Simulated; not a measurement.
# Au4Sr2Si4, a composed functional: a self-consistent calculation at fixed positions

Program: an electronic-structure code (development build), plane waves with its own PAW datasets. The cell is strained, with displaced atoms. It was generated, and needn't be a real material.

## Input

Lengths are in Å, energies in eV and positions fractional. Keys for the starting density, mixing and convergence are left out.

```yaml
crystal:
  lattice:
    - [-2.201907, 2.217374, 5.135331]
    - [4.505375, 0.009662, 0.039606]
    - [2.221231, 6.860383, -5.216756]
  atoms:
    - { symbol: Au, position: [0.129841, 0.247338, 0.629722] }
    - { symbol: Au, position: [0.621617, 0.251925, 0.122321] }
    - { symbol: Au, position: [0.375969, 0.756461, 0.869832] }
    - { symbol: Au, position: [0.865481, 0.748353, 0.374093] }
    - { symbol: Sr, position: [0.005776, 0.00125, 0.003009] }
    - { symbol: Sr, position: [0.499348, 0.991708, 0.499147] }
    - { symbol: Si, position: [0.041667, 0.365313, 0.317505] }
    - { symbol: Si, position: [0.544828, 0.362856, 0.814648] }
    - { symbol: Si, position: [0.461054, 0.648535, 0.178448] }
    - { symbol: Si, position: [0.957559, 0.643404, 0.681251] }
kpoints:
  mp_grid: { grid: [4, 4, 2], shift: [0.0, 0.0, 0.0] }
magnetization:
  spin_polarized: false
scf:
  occupations: { method: fermi_dirac }
  lower_state_search: "off"
hamiltonian:
  pseudopotentials: { kind: paw }
  xc:
    exchange: { pbe: { weight: 1.0, kappa: 1.275, mu: 0.1888 } }
    correlation: { pbe: { weight: 1.0, beta: 0.0427 } }
basis:
  ecutwfc: 420
```

## Result

- Free energy: -62127.7671 eV per cell, -6212.7767 eV per atom (its zero depends on the PAW datasets)
- Energy extrapolated to zero smearing: -62127.6970 eV per cell
- Valence electrons: 112
- k-points at the start of the run: 20
- Spin: not polarised

Electrons near each atom are the smooth valence density's integral over a sphere (radii in Å: Au 1.40, Sr 1.40, Si 1.40). The spheres may overlap, only waves up to 11 Å⁻¹ are summed, and the values aren't ionic charges.

| Atom | Electrons |
|---|---|
| Au 1 | 18.02 |
| Au 2 | 18.02 |
| Au 3 | 18.02 |
| Au 4 | 18.02 |
| Sr 5 | 8.02 |
| Sr 6 | 8.02 |
| Si 7 | 3.30 |
| Si 8 | 3.38 |
| Si 9 | 3.39 |
| Si 10 | 3.36 |

Long-wave Fourier components of the smooth valence density, as its integral over the cell times exp(-iG·r), in electrons:

| h k l | d, Å | Re | Im |
|---|---|---|---|
| 0 0 1 | 8.368 | 0.24 | 0.74 |
| 1 0 0 | 5.445 | -1.38 | -0.04 |
| 1 0 -1 | 5.174 | -50.9 | -0.41 |
| 0 0 2 | 4.184 | 5.72 | -0.31 |
| 0 1 0 | 4.157 | 7.91 | 0.44 |
| 1 0 1 | 4.129 | 8.97 | -0.32 |
| 1 -1 -1 | 4.104 | 6.46 | -0.47 |
| 0 1 1 | 3.973 | 0.52 | -0.44 |
| 1 -1 0 | 3.936 | 0.88 | -0.56 |
| 1 0 -2 | 3.792 | 0.77 | 1.44 |
| 0 1 -1 | 3.515 | 0.00 | -1.59 |
| 1 -1 -2 | 3.476 | 0.56 | -0.25 |
| 0 1 2 | 3.204 | -34.6 | -0.26 |
| 1 -1 1 | 3.190 | -34.5 | -1.44 |

This state isn't known to be the ground state.
